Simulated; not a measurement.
# In2Mn6C2, PBE: a self-consistent calculation at fixed positions

Program: an electronic-structure code (development build), plane waves with its own PAW datasets. The cell is a known structure type with other elements put in, then strained and with its atoms displaced. It was generated, and needn't be a real material.

## Input

Lengths are in Å, energies in eV and positions fractional. Keys for the starting density, mixing and convergence are left out.

```yaml
crystal:
  lattice:
    - [0.02198, 5.483564, -0.010925]
    - [5.503971, 0.02198, 0.003082]
    - [2.760664, 2.760963, -4.137562]
  atoms:
    - { symbol: In, position: [0.741754, 0.231799, 0.514111] }
    - { symbol: In, position: [0.279287, 0.755226, 0.493351] }
    - { symbol: Mn, position: [0.697942, 0.190288, 0.997974] }
    - { symbol: Mn, position: [0.202085, 0.304086, 0.005605] }
    - { symbol: Mn, position: [0.280212, 0.782049, 0.018597] }
    - { symbol: Mn, position: [0.792207, 0.698587, 0.006981] }
    - { symbol: C, position: [0.005763, 0.013166, 0.982533] }
    - { symbol: C, position: [0.489239, 0.509663, 0.000681] }
    - { symbol: Mn, position: [0.248982, 0.246908, 0.508501] }
    - { symbol: Mn, position: [0.749901, 0.76091, 0.504784] }
kpoints:
  mp_grid: { grid: [4, 4, 4], shift: [0.5, 0.0, 0.5] }
magnetization:
  spin_polarized: false
scf:
  occupations: { method: gaussian, width: 0.2408 }
  lower_state_search: "off"
hamiltonian:
  pseudopotentials: { kind: paw }
  xc: pbe
basis:
  ecutwfc: 420
```

## Result

- Free energy: -35087.4086 eV per cell, -3508.7409 eV per atom (its zero depends on the PAW datasets)
- Energy extrapolated to zero smearing: -35087.0849 eV per cell
- Valence electrons: 124
- k-points at the start of the run: 32
- Spin: not polarised

Electrons near each atom are the smooth valence density's integral over a sphere (radii in Å: In 1.40, Mn 1.40, C 1.06). The spheres may overlap, only waves up to 11 Å⁻¹ are summed, and the values aren't ionic charges.

| Atom | Electrons |
|---|---|
| In 1 | 11.83 |
| In 2 | 11.84 |
| Mn 3 | 14.98 |
| Mn 4 | 14.99 |
| Mn 5 | 15.06 |
| Mn 6 | 14.89 |
| C 7 | 4.06 |
| C 8 | 4.07 |
| Mn 9 | 14.83 |
| Mn 10 | 14.73 |

Long-wave Fourier components of the smooth valence density, as its integral over the cell times exp(-iG·r), in electrons:

| h k l | d, Å | Re | Im |
|---|---|---|---|
| 0 1 0 | 4.584 | 1.52 | 0.65 |
| 0 1 1 | 4.579 | -0.35 | 1.03 |
| 1 0 1 | 4.578 | 0.40 | -0.36 |
| 1 0 0 | 4.561 | -1.66 | -0.49 |
| 0 0 1 | 4.134 | 11.3 | -0.45 |
| 1 1 1 | 3.900 | 6.95 | 2.12 |
| 1 -1 0 | 3.869 | 6.92 | 4.10 |
| 1 1 2 | 2.840 | -5.66 | 3.53 |
| 1 1 0 | 2.834 | -4.70 | 2.29 |
| 1 -1 1 | 2.830 | -5.15 | 0.26 |
| 1 -1 -1 | 2.820 | -5.01 | -2.02 |
| 0 2 1 | 2.752 | 6.43 | -2.43 |
| 2 0 1 | 2.742 | 4.44 | -3.77 |
| 1 0 2 | 2.466 | -1.90 | 0.16 |

This state isn't known to be the ground state.
